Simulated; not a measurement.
# Ag2P2Sr2, r2SCAN: a self-consistent calculation at fixed positions

Program: an electronic-structure code (development build), plane waves with its own PAW datasets. The cell is a crystal's, with a point defect. It was generated, and needn't be a real material.

## Input

Lengths are in Å, energies in eV and positions fractional. Keys for the starting density, mixing and convergence are left out.

```yaml
crystal:
  lattice:
    - [4.430509, 0.003989, 0.004685]
    - [-2.2118, 3.854829, 0.001895]
    - [0.008745, 0.009133, 8.328456]
  atoms:
    - { symbol: Ag, position: [0.337955, 0.6574, 0.235855] }
    - { symbol: P, position: [0.652979, 0.311617, 0.744745] }
    - { symbol: Sr, position: [0.979682, 0.989004, 0.005866] }
    - { symbol: Sr, position: [0.001713, 0.023695, 0.508945] }
    - { symbol: Ag, position: [0.31756, 0.644807, 0.756408] }
    - { symbol: P, position: [0.703414, 0.363669, 0.261804] }
kpoints:
  mp_grid: { grid: [5, 5, 2], shift: [0.0, 0.0, 0.5] }
magnetization:
  spin_polarized: false
scf:
  occupations: { method: fermi_dirac }
  lower_state_search: "off"
hamiltonian:
  pseudopotentials: { kind: paw }
  xc: r2scan
basis:
  ecutwfc: 500
```

## Result

- Free energy: -23841.2904 eV per cell, -3973.5484 eV per atom (its zero depends on the PAW datasets)
- Energy extrapolated to zero smearing: -23841.2812 eV per cell
- Valence electrons: 68
- k-points at the start of the run: 25
- Spin: not polarised

Electrons near each atom are the smooth valence density's integral over a sphere (radii in Å: Ag 1.40, P 1.39, Sr 1.40). The spheres may overlap, only waves up to 11 Å⁻¹ are summed, and the values aren't ionic charges.

| Atom | Electrons |
|---|---|
| Ag 1 | 18.21 |
| P 2 | 4.52 |
| Sr 3 | 8.02 |
| Sr 4 | 8.02 |
| Ag 5 | 18.20 |
| P 6 | 4.53 |

Long-wave Fourier components of the smooth valence density, as the integral over the cell of the density times exp(-iG·r), in electrons:

| h k l | d, Å | Re | Im |
|---|---|---|---|
| 0 0 1 | 8.328 | 1.84 | 0.23 |
| 0 0 2 | 4.164 | -23.6 | -2.41 |
| 0 1 0 | 3.857 | -8.23 | 18.5 |
| 1 0 0 | 3.845 | -4.37 | -20.0 |
| 1 -1 0 | 3.839 | -4.32 | 22.5 |
| 0 1 1 | 3.503 | 0.28 | 2.76 |
| 0 1 -1 | 3.497 | -1.94 | 3.02 |
| 1 0 1 | 3.495 | 0.43 | -0.12 |
| 1 -1 1 | 3.487 | -0.37 | 0.87 |
| 1 0 -1 | 3.487 | -2.07 | -2.02 |
| 1 -1 -1 | 3.485 | -0.82 | 1.97 |
| 0 1 2 | 2.833 | 25.1 | -17.6 |
| 1 0 2 | 2.829 | 20.0 | 18.9 |
| 0 1 -2 | 2.826 | 22.9 | -17.0 |

This state isn't known to be the ground state.
